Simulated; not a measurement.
# F6MgPd, RPBE +U: a self-consistent calculation at fixed positions

Program: an electronic-structure code (development build), plane waves with its own PAW datasets. The cell is strained, with displaced atoms. It was generated, and needn't be a real material.

## Input

Lengths are in Å, energies in eV and positions fractional. Keys for the starting density, mixing and convergence are left out.

```yaml
crystal:
  lattice:
    - [2.549859, 4.293133, 0.194003]
    - [-2.520317, 4.276077, 0.082909]
    - [0.09039, -2.712152, 4.59895]
  atoms:
    - { symbol: F, position: [0.268916, 0.63133, 0.844229] }
    - { symbol: F, position: [0.836245, 0.231922, 0.771458] }
    - { symbol: F, position: [0.623138, 0.892956, 0.802748] }
    - { symbol: F, position: [0.780262, 0.337204, 0.200894] }
    - { symbol: F, position: [0.12504, 0.739528, 0.267732] }
    - { symbol: F, position: [0.357883, 0.042267, 0.19235] }
    - { symbol: Mg, position: [0.557133, 0.484316, 0.46858] }
    - { symbol: Pd, position: [0.933225, 0.005916, 0.993492] }
kpoints:
  mp_grid: { grid: [4, 4, 4], shift: [0.0, 0.5, 0.5] }
magnetization:
  spin_polarized: true
scf:
  occupations: { method: fermi_dirac, width: 0.0242 }
hamiltonian:
  pseudopotentials: { kind: paw }
  xc: rpbe
  hubbard:
    projectors: all-electron-ortho-atomic
    sites: [{ species: Pd, l: d, u_eff: 2.08 }]
    double_counting: amf
basis:
  ecutwfc: 420
```

## Result

- Free energy: -13763.9833 eV per cell, -1720.4979 eV per atom (its zero depends on the PAW datasets)
- Energy extrapolated to zero smearing: -13763.9833 eV per cell
- Valence electrons: 70
- k-points at the start of the run: 32
- Spin: collinear, with every site's spin moment under 0.01 μB

Electrons near each atom are the smooth valence density's integral over a sphere (radii in Å: F 0.96, Mg 1.40, Pd 1.40). The spheres may overlap, only waves up to 11 Å⁻¹ are summed, and the values aren't ionic charges.

| Atom | Electrons |
|---|---|
| F 1 | 6.74 |
| F 2 | 6.84 |
| F 3 | 6.90 |
| F 4 | 7.22 |
| F 5 | 6.71 |
| F 6 | 6.69 |
| Mg 7 | 9.28 |
| Pd 8 | 20.14 |

Eigenvalues of the Hubbard occupation matrices (spin up; spin down):

- Pd 8 4d: 0.45 0.47 0.97 0.97 0.98; 0.45 0.47 0.97 0.97 0.98

Long-wave Fourier components of the smooth valence density, as its integral over the cell times exp(-iG·r), in electrons:

| h k l | d, Å | Re | Im |
|---|---|---|---|
| 0 0 1 | 4.681 | 16.4 | -1.76 |
| 1 0 0 | 4.256 | 4.89 | 8.48 |
| 0 1 0 | 4.150 | 9.55 | 0.35 |
| 1 1 -1 | 4.023 | 10.2 | 6.49 |
| 1 1 0 | 3.760 | 27.3 | 1.55 |
| 0 1 -1 | 3.706 | 22.5 | -1.27 |
| 1 0 -1 | 3.599 | 22.3 | 3.36 |
| 1 0 1 | 2.834 | 7.65 | 0.18 |
| 0 1 1 | 2.725 | 15.8 | 1.88 |
| 1 1 -2 | 2.634 | 16.9 | -2.50 |
| 1 -1 0 | 2.533 | -3.36 | 3.57 |
| 2 1 -1 | 2.490 | 2.98 | 1.07 |
| 1 2 -1 | 2.480 | 2.21 | -4.96 |
| 1 1 1 | 2.418 | -0.35 | 3.40 |

This state isn't known to be the ground state.
